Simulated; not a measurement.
# Ru4Gd2, r2SCAN +U: a self-consistent calculation at fixed positions

Program: an electronic-structure code (development build), plane waves with its own PAW datasets. The cell is a known structure type with other elements put in, at an estimated volume. It was generated, and needn't be a real material.

## Input

Lengths are in Å, energies in eV and positions fractional. Keys for the starting density, mixing and convergence are left out.

```yaml
crystal:
  lattice:
    - [0.0, 3.829648, 3.829648]
    - [3.829648, 0.0, 3.829648]
    - [3.829648, 3.829648, 0.0]
  atoms:
    - { symbol: Ru, position: [0.625, 0.625, 0.625] }
    - { symbol: Ru, position: [0.125, 0.625, 0.625] }
    - { symbol: Ru, position: [0.625, 0.625, 0.125] }
    - { symbol: Ru, position: [0.625, 0.125, 0.625] }
    - { symbol: Gd, position: [0.0, 0.0, 0.0] }
    - { symbol: Gd, position: [0.25, 0.25, 0.25] }
kpoints:
  mp_grid: { grid: [4, 4, 4], shift: [0.0, 0.0, 0.0] }
magnetization:
  spin_polarized: false
scf:
  occupations: { method: gaussian, width: 0.187 }
hamiltonian:
  pseudopotentials: { kind: paw }
  xc: r2scan
  hubbard: { projectors: atomic, sites: [{ species: Gd, l: f, u_eff: 5.36 }] }
basis:
  ecutwfc: 500
```

## Result

- Free energy: -42237.6922 eV per cell, -7039.6154 eV per atom (its zero depends on the PAW datasets)
- Energy extrapolated to zero smearing: -42237.6024 eV per cell
- Valence electrons: 100
- k-points at the start of the run: 36 (the crystal's symmetry wasn't imposed)
- Spin: not polarised

Electrons near each atom are the smooth valence density's integral over a sphere (radii in Å: Ru 1.40, Gd 1.40). The spheres may overlap, only waves up to 11 Å⁻¹ are summed, and the values aren't ionic charges.

| Atom | Electrons |
|---|---|
| Ru 1 | 15.15 |
| Ru 2 | 15.15 |
| Ru 3 | 15.15 |
| Ru 4 | 15.15 |
| Gd 5 | 16.02 |
| Gd 6 | 16.02 |

Eigenvalues of the Hubbard occupation matrices (for one spin):

- Gd 5 4f: 0.00 0.00 0.00 0.96 0.96 0.96 0.99
- Gd 6 4f: 0.00 0.00 0.00 0.96 0.96 0.96 0.99

Long-wave Fourier components of the smooth valence density, as its integral over the cell times exp(-iG·r), in electrons:

| h k l | d, Å | Re | Im |
|---|---|---|---|
| 0 0 1 | 4.422 | -4.03 | 4.03 |
| 0 1 0 | 4.422 | -4.03 | 4.03 |
| 1 0 0 | 4.422 | -4.03 | 4.03 |
| 1 1 1 | 4.422 | -4.03 | -4.03 |
| 0 1 -1 | 2.708 | 19.2 | 0.00 |
| 1 0 -1 | 2.708 | 19.2 | 0.00 |
| 1 1 2 | 2.708 | 19.2 | 0.00 |
| 1 -1 0 | 2.708 | 19.2 | 0.00 |
| 1 2 1 | 2.708 | 19.2 | 0.00 |
| 2 1 1 | 2.708 | 19.2 | 0.00 |
| 0 1 2 | 2.309 | 18.3 | 18.3 |
| 0 2 1 | 2.309 | 18.3 | 18.3 |
| 1 0 2 | 2.309 | 18.3 | 18.3 |
| 1 1 -1 | 2.309 | 18.3 | -18.3 |

This state isn't known to be the ground state.
